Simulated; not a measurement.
# TaVPt4, r2SCAN +U: a self-consistent calculation at fixed positions

Program: an electronic-structure code (development build), plane waves with its own PAW datasets. The cell is a crystal's, with a point defect. It was generated, and needn't be a real material.

## Input

Lengths are in Å, energies in eV and positions fractional. Keys for the starting density, mixing and convergence are left out.

```yaml
crystal:
  lattice:
    - [-0.063906, 4.506982, -0.027923]
    - [4.084349, -2.309604, -0.024992]
    - [0.043983, 0.027684, -4.753511]
  atoms:
    - { symbol: Ta, position: [0.22054, 0.994516, 0.74957] }
    - { symbol: V, position: [0.766769, 0.997141, 0.249893] }
    - { symbol: Pt, position: [0.888228, 0.333083, 0.737206] }
    - { symbol: Pt, position: [0.118635, 0.672956, 0.245016] }
    - { symbol: Pt, position: [0.448756, 0.326981, 0.245077] }
    - { symbol: Pt, position: [0.555385, 0.673899, 0.751636] }
kpoints:
  mp_grid: { grid: [5, 5, 4], shift: [0.5, 0.5, 0.5] }
magnetization:
  spin_polarized: false
scf:
  occupations: { method: gaussian, width: 0.0143 }
  lower_state_search: "off"
hamiltonian:
  pseudopotentials: { kind: paw }
  xc: r2scan
  hubbard:
    projectors: atomic
    sites: [{ species: V, l: d, u: 4.8, j: 0.62 }]
basis:
  ecutwfc: 500
```

## Result

- Free energy: -63006.9934 eV per cell, -10501.1656 eV per atom (its zero depends on the PAW datasets)
- Energy extrapolated to zero smearing: -63006.9933 eV per cell
- Valence electrons: 98
- k-points at the start of the run: 50
- Spin: not polarised

Electrons near each atom are the smooth valence density's integral over a sphere (radii in Å: Ta 1.40, V 1.40, Pt 1.40). The spheres may overlap, only waves up to 11 Å⁻¹ are summed, and the values aren't ionic charges.

| Atom | Electrons |
|---|---|
| Ta 1 | 11.47 |
| V 2 | 12.37 |
| Pt 3 | 17.46 |
| Pt 4 | 17.40 |
| Pt 5 | 17.37 |
| Pt 6 | 17.46 |

Eigenvalues of the Hubbard occupation matrices (for one spin):

- V 2 3d: 0.16 0.39 0.47 0.58 0.72

Long-wave Fourier components of the smooth valence density, as its integral over the cell times exp(-iG·r), in electrons:

| h k l | d, Å | Re | Im |
|---|---|---|---|
| 0 0 1 | 4.753 | -0.13 | -1.02 |
| 0 1 0 | 4.051 | -6.89 | 0.76 |
| 1 -1 0 | 3.986 | -3.23 | 1.15 |
| 1 0 0 | 3.891 | -2.60 | 1.30 |
| 0 1 1 | 3.112 | -0.29 | -1.13 |
| 1 -1 1 | 3.056 | -6.87 | -0.39 |
| 0 1 -1 | 3.054 | 0.40 | 2.93 |
| 1 -1 -1 | 3.051 | 8.51 | -0.73 |
| 1 0 1 | 3.041 | -7.85 | -0.12 |
| 1 0 -1 | 2.982 | 6.03 | -1.55 |
| 0 0 2 | 2.376 | -44.8 | -2.24 |
| 1 -2 0 | 2.346 | 8.43 | 2.08 |
| 1 1 0 | 2.288 | 7.21 | 2.04 |
| 2 -1 0 | 2.253 | -38.8 | 0.72 |

This state isn't known to be the ground state.
